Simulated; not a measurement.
# RbNbSi3, a composed functional: a self-consistent calculation at fixed positions

Program: an electronic-structure code (development build), plane waves with its own PAW datasets. The cell is a known structure type with other elements put in, at an estimated volume. It was generated, and needn't be a real material.

## Input

Lengths are in Å, energies in eV and positions fractional. Keys for the starting density, mixing and convergence are left out.

```yaml
crystal:
  lattice:
    - [4.50520325, 0.0, 0.0]
    - [0.0, 4.44114703, 0.0]
    - [-0.00789865, 0.0, 4.47293021]
  atoms:
    - { symbol: Rb, position: [0.9, 0.0, 0.8983] }
    - { symbol: Nb, position: [0.416, 0.5, 0.3803] }
    - { symbol: Si, position: [0.3733, 0.0, 0.393] }
    - { symbol: Si, position: [0.3821, 0.5, 0.896] }
    - { symbol: Si, position: [0.8769, 0.5, 0.397] }
kpoints:
  mp_grid: { grid: [4, 4, 4], shift: [0.5, 0.0, 0.5] }
magnetization:
  spin_polarized: false
scf:
  occupations: { method: gaussian, width: 0.0109 }
  lower_state_search: "off"
hamiltonian:
  pseudopotentials: { kind: paw }
  xc: { exchange: rpw86, correlation: pbe }
basis:
  ecutwfc: 420
```

## Result

- Free energy: -9833.6546 eV per cell, -1966.7309 eV per atom (its zero depends on the PAW datasets)
- Energy extrapolated to zero smearing: -9833.6546 eV per cell
- Valence electrons: 34
- k-points at the start of the run: 24
- Spin: not polarised

Electrons near each atom are the smooth valence density's integral over a sphere (radii in Å: Rb 1.40, Nb 1.40, Si 1.40). The spheres may overlap, only waves up to 11 Å⁻¹ are summed, and the values aren't ionic charges.

| Atom | Electrons |
|---|---|
| Rb 1 | 7.66 |
| Nb 2 | 12.78 |
| Si 3 | 3.76 |
| Si 4 | 3.74 |
| Si 5 | 3.83 |

Long-wave Fourier components of the smooth valence density, as its integral over the cell times exp(-iG·r), in electrons:

| h k l | d, Å | Re | Im |
|---|---|---|---|
| 1 0 0 | 4.505 | -5.17 | -2.83 |
| 0 0 1 | 4.473 | -3.97 | -4.43 |
| 0 1 0 | 4.441 | -5.84 | 0.00 |
| 1 0 -1 | 3.177 | 10.5 | -1.87 |
| 1 0 1 | 3.171 | 3.21 | 10.2 |
| 1 1 0 | 3.163 | 9.19 | 5.42 |
| 1 -1 0 | 3.163 | 9.19 | 5.42 |
| 0 1 1 | 3.151 | 7.99 | 6.94 |
| 0 1 -1 | 3.151 | 7.99 | -6.94 |
| 1 1 -1 | 2.584 | -0.38 | 1.48 |
| 1 -1 -1 | 2.584 | -0.38 | 1.48 |
| 1 1 1 | 2.581 | -0.40 | -0.45 |
| 1 -1 1 | 2.581 | -0.40 | -0.45 |
| 2 0 0 | 2.253 | 2.87 | 7.16 |

This state isn't known to be the ground state.
